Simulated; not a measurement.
# Eu2C2O6, a composed functional: a self-consistent calculation at fixed positions

Program: an electronic-structure code (development build), plane waves with its own PAW datasets. The cell is a known structure type with other elements put in, at an estimated volume. It was generated, and needn't be a real material.

## Input

Lengths are in Å, energies in eV and positions fractional. Keys for the starting density, mixing and convergence are left out.

```yaml
crystal:
  lattice:
    - [2.58489232, 4.4771634, 0.0]
    - [-2.58489232, 4.4771634, 0.0]
    - [0.0, -2.98477227, 6.05634751]
  atoms:
    - { symbol: Eu, position: [0.0, 0.0, 0.0] }
    - { symbol: Eu, position: [0.5, 0.5, 0.5] }
    - { symbol: C, position: [0.25, 0.25, 0.75] }
    - { symbol: C, position: [0.75, 0.75, 0.25] }
    - { symbol: O, position: [0.503, 0.997, 0.75] }
    - { symbol: O, position: [0.25, 0.503, 0.75] }
    - { symbol: O, position: [0.997, 0.25, 0.75] }
    - { symbol: O, position: [0.497, 0.003, 0.25] }
    - { symbol: O, position: [0.75, 0.497, 0.25] }
    - { symbol: O, position: [0.003, 0.75, 0.25] }
kpoints:
  mp_grid: { grid: [4, 4, 3], shift: [0.5, 0.5, 0.5] }
magnetization:
  spin_polarized: false
scf:
  occupations: { method: fermi_dirac }
  lower_state_search: "off"
hamiltonian:
  pseudopotentials: { kind: paw }
  xc: { exchange: { slater: 0.69, rpw86: 0.31 }, correlation: lda }
basis:
  ecutwfc: 420
```

## Result

- Free energy: -21209.0842 eV per cell, -2120.9084 eV per atom (its zero depends on the PAW datasets)
- Energy extrapolated to zero smearing: -21208.1851 eV per cell
- Valence electrons: 78
- k-points at the start of the run: 16
- Spin: not polarised

Electrons near each atom are the smooth valence density's integral over a sphere (radii in Å: Eu 1.40, C 1.06, O 0.95). The spheres may overlap, only waves up to 11 Å⁻¹ are summed, and the values aren't ionic charges.

| Atom | Electrons |
|---|---|
| Eu 1 | 14.79 |
| Eu 2 | 14.79 |
| C 3 | 5.73 |
| C 4 | 5.73 |
| O 5 | 5.93 |
| O 6 | 5.93 |
| O 7 | 5.93 |
| O 8 | 5.93 |
| O 9 | 5.93 |
| O 10 | 5.93 |

Long-wave Fourier components of the smooth valence density, as the integral over the cell of the density times exp(-iG·r), in electrons:

| h k l | d, Å | Re | Im |
|---|---|---|---|
| 0 1 -1 | 4.016 | 8.86 | 0.00 |
| 1 1 0 | 4.016 | 8.86 | 0.00 |
| 1 0 -1 | 4.016 | 8.86 | 0.00 |
| 1 1 -2 | 3.189 | 33.7 | 0.00 |
| 0 1 1 | 3.189 | 33.7 | 0.00 |
| 1 0 1 | 3.189 | 33.7 | 0.00 |
| 0 0 2 | 3.028 | -11.6 | 0.00 |
| 1 2 -1 | 2.585 | 11.8 | 0.00 |
| 1 -1 0 | 2.585 | 11.8 | 0.00 |
| 2 1 -1 | 2.585 | 11.8 | 0.00 |
| 1 2 -2 | 2.377 | 15.2 | 0.00 |
| 1 2 0 | 2.377 | -15.2 | 0.00 |
| 1 -1 1 | 2.377 | -15.2 | 0.00 |
| 1 -1 -1 | 2.377 | 15.2 | 0.00 |

This state isn't known to be the ground state. Spin polarisation was switched off, and a magnetic state may lie much lower.
